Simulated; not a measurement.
# Ba2O6MnW, r2SCAN: a self-consistent calculation at fixed positions

Program: an electronic-structure code (development build), plane waves with its own PAW datasets. The cell is strained, with displaced atoms. It was generated, and needn't be a real material.

## Input

Lengths are in Å, energies in eV and positions fractional. Keys for the starting density, mixing and convergence are left out.

```yaml
crystal:
  lattice:
    - [-0.098978, 3.988699, 4.194408]
    - [3.783946, -0.000945, 4.096375]
    - [3.915462, 4.022183, -0.132462]
  atoms:
    - { symbol: Ba, position: [0.233089, 0.26362, 0.232197] }
    - { symbol: Ba, position: [0.773141, 0.705776, 0.729822] }
    - { symbol: O, position: [0.736832, 0.206325, 0.335518] }
    - { symbol: O, position: [0.252234, 0.743461, 0.255255] }
    - { symbol: O, position: [0.229114, 0.73118, 0.798757] }
    - { symbol: O, position: [0.745494, 0.232808, 0.720863] }
    - { symbol: O, position: [0.242443, 0.278028, 0.771071] }
    - { symbol: O, position: [0.730296, 0.713885, 0.288157] }
    - { symbol: Mn, position: [0.026531, 0.969734, 0.996866] }
    - { symbol: W, position: [0.47654, 0.534593, 0.507313] }
kpoints:
  mp_grid: { grid: [4, 4, 4], shift: [0.0, 0.5, 0.5] }
magnetization:
  spin_polarized: false
scf:
  occupations: { method: fermi_dirac, width: 0.0108 }
  lower_state_search: "off"
hamiltonian:
  pseudopotentials: { kind: paw }
  xc: r2scan
basis:
  ecutwfc: 500
```

## Result

- Free energy: -29648.6666 eV per cell, -2964.8667 eV per atom (its zero depends on the PAW datasets)
- Energy extrapolated to zero smearing: -29648.6645 eV per cell
- Valence electrons: 85
- k-points at the start of the run: 32
- Spin: not polarised

Electrons near each atom are the smooth valence density's integral over a sphere (radii in Å: Ba 1.40, O 0.95, Mn 1.40, W 1.40). The spheres may overlap, only waves up to 11 Å⁻¹ are summed, and the values aren't ionic charges.

| Atom | Electrons |
|---|---|
| Ba 1 | 7.45 |
| Ba 2 | 7.47 |
| O 3 | 5.72 |
| O 4 | 5.79 |
| O 5 | 5.89 |
| O 6 | 5.73 |
| O 7 | 5.73 |
| O 8 | 5.81 |
| Mn 9 | 15.15 |
| W 10 | 13.37 |

Long-wave Fourier components of the smooth valence density, as the integral over the cell of the density times exp(-iG·r), in electrons:

| h k l | d, Å | Re | Im |
|---|---|---|---|
| 0 0 1 | 4.769 | -0.67 | 1.31 |
| 1 0 0 | 4.717 | 3.45 | -3.52 |
| 1 1 1 | 4.569 | -1.15 | 1.68 |
| 0 1 0 | 4.567 | -0.68 | 4.20 |
| 1 1 0 | 4.206 | 20.9 | 1.64 |
| 1 0 1 | 4.006 | 20.3 | -6.93 |
| 0 1 1 | 3.894 | 20.5 | 0.12 |
| 1 0 -1 | 2.942 | 16.0 | -9.00 |
| 0 1 -1 | 2.913 | 13.0 | 3.63 |
| 2 1 1 | 2.889 | 14.7 | -1.54 |
| 1 1 2 | 2.803 | 15.0 | 1.67 |
| 1 -1 0 | 2.781 | 12.3 | 0.09 |
| 1 2 1 | 2.780 | 12.9 | 3.42 |
| 1 1 -1 | 2.556 | 3.95 | 0.02 |

This state isn't known to be the ground state. Spin polarisation was switched off, and a magnetic state may lie much lower.
